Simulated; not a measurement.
# Tm2Ba2O4F4, PBE +U: a self-consistent calculation at fixed positions

Program: an electronic-structure code (development build), plane waves with its own PAW datasets. The cell is a known structure type with other elements put in, at an estimated volume. It was generated, and needn't be a real material.

## Input

Lengths are in Å, energies in eV and positions fractional. Keys for the starting density, mixing and convergence are left out.

```yaml
crystal:
  lattice:
    - [6.738132, 0.0, 0.0]
    - [0.0, 3.882442, 0.0]
    - [-1.940863, 0.0, 6.857039]
  atoms:
    - { symbol: Tm, position: [0.28161, 0.25, 0.10881] }
    - { symbol: Tm, position: [0.71839, 0.75, 0.89119] }
    - { symbol: Ba, position: [0.2296, 0.75, 0.4254] }
    - { symbol: Ba, position: [0.7704, 0.25, 0.5746] }
    - { symbol: O, position: [0.1051, 0.75, 0.9081] }
    - { symbol: O, position: [0.8949, 0.25, 0.0919] }
    - { symbol: F, position: [0.1292, 0.75, 0.7668] }
    - { symbol: F, position: [0.8708, 0.25, 0.2332] }
    - { symbol: O, position: [0.5447, 0.75, 0.1597] }
    - { symbol: O, position: [0.4553, 0.25, 0.8403] }
    - { symbol: F, position: [0.6506, 0.75, 0.3008] }
    - { symbol: F, position: [0.3494, 0.25, 0.6992] }
kpoints:
  mp_grid: { grid: [3, 5, 3], shift: [0.5, 0.5, 0.5] }
magnetization:
  spin_polarized: false
scf:
  occupations: { method: fermi_dirac, width: 0.0203 }
hamiltonian:
  pseudopotentials: { kind: paw }
  xc: pbe
  hubbard:
    projectors: all-electron-ortho-atomic
    sites: [{ species: Tm, l: f, u_eff: 2.55 }]
total_charge: -2
basis:
  ecutwfc: 420
```

## Result

- Free energy: -43162.5691 eV per cell, -3596.8808 eV per atom (its zero depends on the PAW datasets)
- Energy extrapolated to zero smearing: -43162.5651 eV per cell
- Valence electrons: 120
- k-points at the start of the run: 15
- Spin: not polarised

Electrons near each atom are the smooth valence density's integral over a sphere (radii in Å: Tm 1.40, Ba 1.40, O 0.95, F 0.96). The spheres may overlap, only waves up to 11 Å⁻¹ are summed, and the values aren't ionic charges.

| Atom | Electrons |
|---|---|
| Tm 1 | 21.28 |
| Tm 2 | 21.28 |
| Ba 3 | 7.70 |
| Ba 4 | 7.70 |
| O 5 | 7.00 |
| O 6 | 7.00 |
| F 7 | 7.78 |
| F 8 | 7.78 |
| O 9 | 6.99 |
| O 10 | 6.99 |
| F 11 | 7.78 |
| F 12 | 7.78 |

Eigenvalues of the Hubbard occupation matrices (for one spin):

- Tm 1 4f: 0.85 0.90 0.94 0.96 0.98 0.99 0.99
- Tm 2 4f: 0.85 0.90 0.94 0.96 0.98 0.99 0.99

Long-wave Fourier components of the smooth valence density, as its integral over the cell times exp(-iG·r), in electrons:

| h k l | d, Å | Re | Im |
|---|---|---|---|
| 0 0 1 | 6.857 | 31.1 | 0.00 |
| 1 0 0 | 6.483 | -6.95 | 0.00 |
| 1 0 -1 | 5.521 | 3.53 | 0.00 |
| 1 0 1 | 4.177 | -6.97 | 0.00 |
| 1 0 -2 | 3.443 | 26.1 | 0.00 |
| 0 0 2 | 3.429 | -7.42 | 0.00 |
| 0 1 1 | 3.378 | -15.6 | 0.00 |
| 0 1 -1 | 3.378 | 15.6 | 0.00 |
| 1 1 0 | 3.331 | -23.1 | 0.00 |
| 1 -1 0 | 3.331 | 23.1 | 0.00 |
| 2 0 -1 | 3.298 | -19.2 | 0.00 |
| 2 0 0 | 3.242 | -32.1 | 0.00 |
| 1 1 -1 | 3.176 | -4.86 | 0.00 |
| 1 -1 -1 | 3.176 | 4.86 | 0.00 |

This state isn't known to be the ground state.
